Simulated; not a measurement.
# PtAgK2Cl6, a composed functional: a self-consistent calculation at fixed positions

Program: an electronic-structure code (development build), plane waves with its own PAW datasets. The cell is a known structure type with other elements put in, at an estimated volume. It was generated, and needn't be a real material.

## Input

Lengths are in Å, energies in eV and positions fractional. Keys for the starting density, mixing and convergence are left out.

```yaml
crystal:
  lattice:
    - [0.0, 7.211352, 0.0]
    - [7.211352, 0.0, 0.0]
    - [3.605676, 3.605676, -5.3792]
  atoms:
    - { symbol: Pt, position: [0.0, 0.0, 0.0] }
    - { symbol: Ag, position: [0.5, 0.5, 0.0] }
    - { symbol: K, position: [0.75, 0.25, 0.5] }
    - { symbol: K, position: [0.25, 0.75, 0.5] }
    - { symbol: Cl, position: [0.285, 0.285, 0.43] }
    - { symbol: Cl, position: [0.715, 0.715, 0.57] }
    - { symbol: Cl, position: [0.22, 0.22, 0.0] }
    - { symbol: Cl, position: [0.22, 0.78, 0.0] }
    - { symbol: Cl, position: [0.78, 0.78, 0.0] }
    - { symbol: Cl, position: [0.78, 0.22, 0.0] }
kpoints:
  mp_grid: { grid: [3, 3, 4], shift: [0.5, 0.5, 0.5] }
magnetization:
  spin_polarized: false
scf:
  occupations: { method: gaussian, width: 0.0357 }
  lower_state_search: "off"
hamiltonian:
  pseudopotentials: { kind: paw }
  xc: { exchange: { pbe: 0.52, b88: 0.48 }, correlation: pbe }
basis:
  ecutwfc: 420
```

## Result

- Free energy: -29719.2561 eV per cell, -2971.9256 eV per atom (its zero depends on the PAW datasets)
- Energy extrapolated to zero smearing: -29719.2541 eV per cell
- Valence electrons: 97
- k-points at the start of the run: 12
- Spin: not polarised

Electrons near each atom are the smooth valence density's integral over a sphere (radii in Å: Pt 1.40, Ag 1.40, K 1.40, Cl 1.28). The spheres may overlap, only waves up to 11 Å⁻¹ are summed, and the values aren't ionic charges.

| Atom | Electrons |
|---|---|
| Pt 1 | 17.23 |
| Ag 2 | 18.04 |
| K 3 | 7.77 |
| K 4 | 7.77 |
| Cl 5 | 6.23 |
| Cl 6 | 6.23 |
| Cl 7 | 6.32 |
| Cl 8 | 6.32 |
| Cl 9 | 6.32 |
| Cl 10 | 6.32 |

Long-wave Fourier components of the smooth valence density, as its integral over the cell times exp(-iG·r), in electrons:

| h k l | d, Å | Re | Im |
|---|---|---|---|
| 0 1 0 | 5.990 | 0.57 | 0.00 |
| 0 1 1 | 5.990 | 0.57 | 0.00 |
| 1 0 0 | 5.990 | 0.57 | 0.00 |
| 1 0 1 | 5.990 | 0.57 | 0.00 |
| 0 0 1 | 5.379 | 29.7 | 0.00 |
| 1 1 1 | 5.099 | 29.0 | 0.00 |
| 1 -1 0 | 5.099 | 29.0 | 0.00 |
| 1 1 0 | 3.701 | 31.1 | 0.00 |
| 1 1 2 | 3.701 | 31.1 | 0.00 |
| 1 -1 1 | 3.701 | 31.1 | 0.00 |
| 1 -1 -1 | 3.701 | 31.1 | 0.00 |
| 0 2 1 | 3.606 | 30.6 | 0.00 |
| 2 0 1 | 3.606 | 30.6 | 0.00 |
| 0 1 2 | 3.211 | 5.86 | 0.00 |

This state isn't known to be the ground state.
